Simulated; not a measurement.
# Y2V2O8, LDA: a self-consistent calculation at fixed positions

Program: an electronic-structure code (development build), plane waves with its own PAW datasets. The cell is a slab in vacuum. It was generated, and needn't be a real material.

## Input

Lengths are in Å, energies in eV and positions fractional. Keys for the starting density, mixing and convergence are left out.

```yaml
crystal:
  lattice:
    - [5.965049, 0.0, 0.0]
    - [-2.707221, -5.464851, 0.0]
    - [0.0, 0.0, 14.846639]
  atoms:
    - { symbol: "Y", position: [0.829221, 0.573743, 0.199247] }
    - { symbol: "Y", position: [0.826844, 0.082294, 0.028053] }
    - { symbol: V, position: [0.334403, 0.579422, 0.027355] }
    - { symbol: V, position: [0.326941, 0.064134, 0.197548] }
    - { symbol: O, position: [0.073595, 0.492581, 0.09117] }
    - { symbol: O, position: [0.067504, 0.997237, 0.141051] }
    - { symbol: O, position: [0.754474, 0.803079, 0.306004] }
    - { symbol: O, position: [0.246663, 0.796015, 0.260796] }
    - { symbol: O, position: [0.602123, 0.157785, 0.135979] }
    - { symbol: O, position: [0.916954, 0.337236, 0.303343] }
    - { symbol: O, position: [0.414804, 0.334894, 0.260532] }
    - { symbol: O, position: [0.59402, 0.655036, 0.092317] }
kpoints:
  mp_grid: { grid: [4, 4, 1], shift: [0.5, 0.5, 0.0] }
magnetization:
  spin_polarized: false
scf:
  occupations: { method: fermi_dirac }
  lower_state_search: "off"
hamiltonian:
  pseudopotentials: { kind: paw }
  xc: lda
basis:
  ecutwfc: 420
```

## Result

- Free energy: -17648.8331 eV per cell, -1470.7361 eV per atom (its zero depends on the PAW datasets)
- Energy extrapolated to zero smearing: -17648.5371 eV per cell
- Valence electrons: 96
- k-points at the start of the run: 8
- Spin: not polarised

Electrons near each atom are the smooth valence density's integral over a sphere (radii in Å: Y 1.40, V 1.40, O 0.95). The spheres may overlap, only waves up to 11 Å⁻¹ are summed, and the values aren't ionic charges.

| Atom | Electrons |
|---|---|
| Y 1 | 8.94 |
| Y 2 | 8.73 |
| V 3 | 13.32 |
| V 4 | 14.69 |
| O 5 | 5.67 |
| O 6 | 5.74 |
| O 7 | 5.19 |
| O 8 | 5.52 |
| O 9 | 5.69 |
| O 10 | 5.18 |
| O 11 | 5.52 |
| O 12 | 5.66 |

Long-wave Fourier components of the smooth valence density, as its integral over the cell times exp(-iG·r), in electrons:

| h k l | d, Å | Re | Im |
|---|---|---|---|
| 0 0 1 | 14.847 | 42.7 | -64.9 |
| 0 0 2 | 7.423 | -14.6 | -33.1 |
| 0 1 0 | 5.465 | -2.22 | 1.42 |
| 1 0 0 | 5.345 | -1.79 | -3.31 |
| 0 1 1 | 5.128 | -3.38 | -0.49 |
| 0 1 -1 | 5.128 | -2.41 | 3.07 |
| 1 -1 0 | 5.124 | -0.96 | 0.52 |
| 1 0 1 | 5.029 | -5.06 | -3.60 |
| 1 0 -1 | 5.029 | -0.86 | -4.84 |
| 0 0 3 | 4.949 | 1.01 | 0.67 |
| 1 -1 1 | 4.843 | -15.4 | 13.1 |
| 1 -1 -1 | 4.843 | 14.4 | 11.2 |
| 0 1 2 | 4.401 | -8.49 | 0.87 |
| 0 1 -2 | 4.401 | -6.18 | 5.43 |

This state isn't known to be the ground state.
